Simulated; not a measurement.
# Cu3CoSi4Gd2, r2SCAN: a self-consistent calculation at fixed positions

Program: an electronic-structure code (development build), plane waves with its own PAW datasets. The cell is a crystal's, with a point defect. It was generated, and needn't be a real material.

## Input

Lengths are in Å, energies in eV and positions fractional. Keys for the starting density, mixing and convergence are left out.

```yaml
crystal:
  lattice:
    - [0.281981, 7.86524, -0.09946]
    - [3.965918, 0.14099, -0.005634]
    - [2.060631, 2.10016, -4.963787]
  atoms:
    - { symbol: Cu, position: [0.38919, 0.157108, 0.491494] }
    - { symbol: Co, position: [0.864633, 0.269828, 0.492912] }
    - { symbol: Cu, position: [0.089806, 0.777135, 0.538704] }
    - { symbol: Cu, position: [0.616734, 0.754929, 0.523106] }
    - { symbol: Si, position: [0.218133, 0.355477, 0.199529] }
    - { symbol: Si, position: [0.693472, 0.407129, 0.242899] }
    - { symbol: Si, position: [0.350976, 0.629077, 0.74192] }
    - { symbol: Si, position: [0.805094, 0.5926, 0.782367] }
    - { symbol: Gd, position: [0.995561, 0.961322, 0.986306] }
    - { symbol: Gd, position: [0.51629, 0.033872, 0.99604] }
kpoints:
  mp_grid: { grid: [3, 5, 4], shift: [0.0, 0.5, 0.0] }
magnetization:
  spin_polarized: false
scf:
  occupations: { method: fermi_dirac }
  lower_state_search: standard
hamiltonian:
  pseudopotentials: { kind: paw }
  xc: r2scan
basis:
  ecutwfc: 500
```

## Result

- Free energy: -46260.5502 eV per cell, -4626.0550 eV per atom (its zero depends on the PAW datasets)
- Energy extrapolated to zero smearing: -46260.3755 eV per cell
- Valence electrons: 126
- k-points at the start of the run: 31
- Spin: not polarised

Electrons near each atom are the smooth valence density's integral over a sphere (radii in Å: Cu 1.40, Co 1.39, Si 1.40, Gd 1.40). The spheres may overlap, only waves up to 11 Å⁻¹ are summed, and the values aren't ionic charges.

| Atom | Electrons |
|---|---|
| Cu 1 | 19.16 |
| Co 2 | 16.89 |
| Cu 3 | 18.87 |
| Cu 4 | 19.31 |
| Si 5 | 3.59 |
| Si 6 | 3.85 |
| Si 7 | 4.44 |
| Si 8 | 3.96 |
| Gd 9 | 15.91 |
| Gd 10 | 16.02 |

Long-wave Fourier components of the smooth valence density, as its integral over the cell times exp(-iG·r), in electrons:

| h k l | d, Å | Re | Im |
|---|---|---|---|
| 1 0 0 | 7.230 | -2.63 | 5.35 |
| 1 0 1 | 5.106 | 2.13 | 1.42 |
| 0 0 1 | 4.935 | -35.6 | 6.70 |
| 2 0 1 | 3.679 | 16.8 | 2.39 |
| 0 1 1 | 3.676 | 1.05 | -2.35 |
| 0 1 0 | 3.672 | 28.8 | 4.67 |
| 2 0 0 | 3.615 | 28.7 | -1.48 |
| 1 1 1 | 3.588 | 4.46 | 15.2 |
| 1 0 -1 | 3.491 | 1.66 | -3.28 |
| 1 -1 0 | 3.392 | -4.89 | -14.3 |
| 1 1 0 | 3.168 | -5.72 | 0.42 |
| 1 -1 -1 | 3.034 | 4.04 | 5.35 |
| 2 1 1 | 2.892 | -31.3 | -7.09 |
| 1 1 2 | 2.694 | -4.52 | -0.58 |

This state isn't known to be the ground state.
